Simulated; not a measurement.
# Ga4Mn2Tb, PBE +U: a self-consistent calculation at fixed positions

Program: an electronic-structure code (development build), plane waves with its own PAW datasets. The cell is a known structure type with other elements put in, at an estimated volume. It was generated, and needn't be a real material.

## Input

Lengths are in Å, energies in eV and positions fractional. Keys for the starting density, mixing and convergence are left out.

```yaml
crystal:
  lattice:
    - [0.0, 0.0, 5.46479242]
    - [3.34980787, -3.34980787, 2.73239621]
    - [3.34980787, 3.34980787, -2.73239621]
  atoms:
    - { symbol: Ga, position: [0.3, 0.0, 0.6] }
    - { symbol: Ga, position: [0.3, 0.4, 0.0] }
    - { symbol: Ga, position: [0.7, 0.0, 0.4] }
    - { symbol: Ga, position: [0.7, 0.6, 0.0] }
    - { symbol: Mn, position: [0.75, 0.5, 0.5], spin: 4.5 }
    - { symbol: Mn, position: [0.25, 0.5, 0.5], spin: 4.5 }
    - { symbol: Tb, position: [0.0, 0.0, 0.0], spin: 6.0 }
kpoints:
  mp_grid: { grid: [4, 4, 4], shift: [0.0, 0.5, 0.5] }
magnetization:
  spin_polarized: true
scf:
  occupations: { method: fermi_dirac }
hamiltonian:
  pseudopotentials: { kind: paw }
  xc: pbe
  hubbard:
    projectors: all-electron-ortho-atomic
    sites: [{ species: Mn, l: d, u_eff: 1.59 }]
basis:
  ecutwfc: 420
```

## Result

- Free energy: -32873.5664 eV per cell, -4696.2238 eV per atom (its zero depends on the PAW datasets)
- Energy extrapolated to zero smearing: -32873.4275 eV per cell
- Valence electrons: 101
- k-points at the start of the run: 32 (the crystal's symmetry wasn't imposed)
- Spin: collinear
- Total spin moment of the cell: about 0.7 μB

Electrons near each atom are the smooth valence density's integral over a sphere (radii in Å: Ga 1.40, Mn 1.40, Tb 1.40). The spheres may overlap, only waves up to 11 Å⁻¹ are summed, and the values aren't ionic charges. The spin moments are the program's own, from other spheres that don't overlap.

| Atom | Electrons | Spin moment, μB |
|---|---|---|
| Ga 1 | 12.14 | -0.08 |
| Ga 2 | 12.14 | -0.08 |
| Ga 3 | 12.14 | -0.08 |
| Ga 4 | 12.14 | -0.08 |
| Mn 5 | 14.19 | 3.65 |
| Mn 6 | 14.19 | 3.65 |
| Tb 7 | 16.79 | -5.95 |

Long-wave Fourier components of the smooth valence density, as its integral over the cell times exp(-iG·r), in electrons:

| h k l | d, Å | Re | Im |
|---|---|---|---|
| 0 1 0 | 4.737 | -6.22 | 0.00 |
| 0 0 1 | 4.737 | -6.22 | 0.00 |
| 1 0 0 | 4.235 | 1.24 | 0.00 |
| 1 0 -1 | 4.235 | 1.24 | 0.00 |
| 1 1 0 | 4.235 | 1.24 | 0.00 |
| 1 1 -1 | 4.235 | 1.24 | 0.00 |
| 0 1 1 | 3.350 | 3.38 | 0.00 |
| 0 1 -1 | 3.350 | 3.38 | 0.00 |
| 2 1 -1 | 2.732 | 25.8 | 0.00 |
| 1 0 1 | 2.627 | 18.6 | 0.00 |
| 1 0 -2 | 2.627 | 18.6 | 0.00 |
| 1 1 1 | 2.627 | 18.6 | 0.00 |
| 1 1 -2 | 2.627 | 18.6 | 0.00 |
| 1 2 0 | 2.627 | 18.6 | 0.00 |

This state isn't known to be the ground state. An open f shell has many self-consistent states, and a run often ends in a higher one.
